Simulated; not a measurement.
# O4Gd2H2, a composed functional: a self-consistent calculation at fixed positions

Program: an electronic-structure code (development build), plane waves with its own PAW datasets. The cell is a known structure type with other elements put in, at an estimated volume. It was generated, and needn't be a real material.

## Input

Lengths are in Å, energies in eV and positions fractional. Keys for the starting density, mixing and convergence are left out.

```yaml
crystal:
  lattice:
    - [6.135233, 0.0, 0.0]
    - [0.0, 3.741761, 0.0]
    - [-1.475069, 0.0, 4.212125]
  atoms:
    - { symbol: O, position: [0.571, 0.75, 0.755] }
    - { symbol: O, position: [0.429, 0.25, 0.245] }
    - { symbol: Gd, position: [0.1918, 0.75, 0.331] }
    - { symbol: Gd, position: [0.8082, 0.25, 0.669] }
    - { symbol: O, position: [0.058, 0.75, 0.771] }
    - { symbol: O, position: [0.942, 0.25, 0.229] }
    - { symbol: H, position: [0.582, 0.75, 0.988] }
    - { symbol: H, position: [0.418, 0.25, 0.012] }
kpoints:
  mp_grid: { grid: [3, 5, 4], shift: [0.5, 0.0, 0.0] }
magnetization:
  spin_polarized: false
scf:
  occupations: { method: gaussian, width: 0.0119 }
  lower_state_search: standard
hamiltonian:
  pseudopotentials: { kind: paw }
  xc: { exchange: r2scan, correlation: pbesol }
basis:
  ecutwfc: 500
```

## Result

- Free energy: -21021.2466 eV per cell, -2627.6558 eV per atom (its zero depends on the PAW datasets)
- Energy extrapolated to zero smearing: -21021.2462 eV per cell
- Valence electrons: 62
- k-points at the start of the run: 31 (the crystal's symmetry wasn't imposed)
- Spin: not polarised

Electrons near each atom are the smooth valence density's integral over a sphere (radii in Å: O 0.95, Gd 1.40, H 0.66). The spheres may overlap, only waves up to 11 Å⁻¹ are summed, and the values aren't ionic charges.

| Atom | Electrons |
|---|---|
| O 1 | 5.84 |
| O 2 | 5.84 |
| Gd 3 | 15.73 |
| Gd 4 | 15.73 |
| O 5 | 5.71 |
| O 6 | 5.71 |
| H 7 | 0.93 |
| H 8 | 0.93 |

Long-wave Fourier components of the smooth valence density, as its integral over the cell times exp(-iG·r), in electrons:

| h k l | d, Å | Re | Im |
|---|---|---|---|
| 1 0 0 | 5.790 | 9.84 | 0.00 |
| 0 0 1 | 4.212 | -9.67 | 0.00 |
| 1 0 -1 | 4.114 | 17.4 | 0.00 |
| 1 1 0 | 3.143 | 19.2 | 0.00 |
| 1 -1 0 | 3.143 | -19.2 | 0.00 |
| 1 0 1 | 2.971 | -21.4 | 0.00 |
| 2 0 0 | 2.895 | -2.30 | 0.00 |
| 2 0 -1 | 2.869 | 7.66 | 0.00 |
| 0 1 1 | 2.797 | -0.43 | 0.00 |
| 0 1 -1 | 2.797 | 0.43 | 0.00 |
| 1 1 -1 | 2.768 | -15.0 | 0.00 |
| 1 -1 -1 | 2.768 | 15.1 | 0.00 |
| 1 1 1 | 2.327 | -2.62 | 0.00 |
| 1 -1 1 | 2.327 | 2.62 | 0.00 |

This state isn't known to be the ground state.
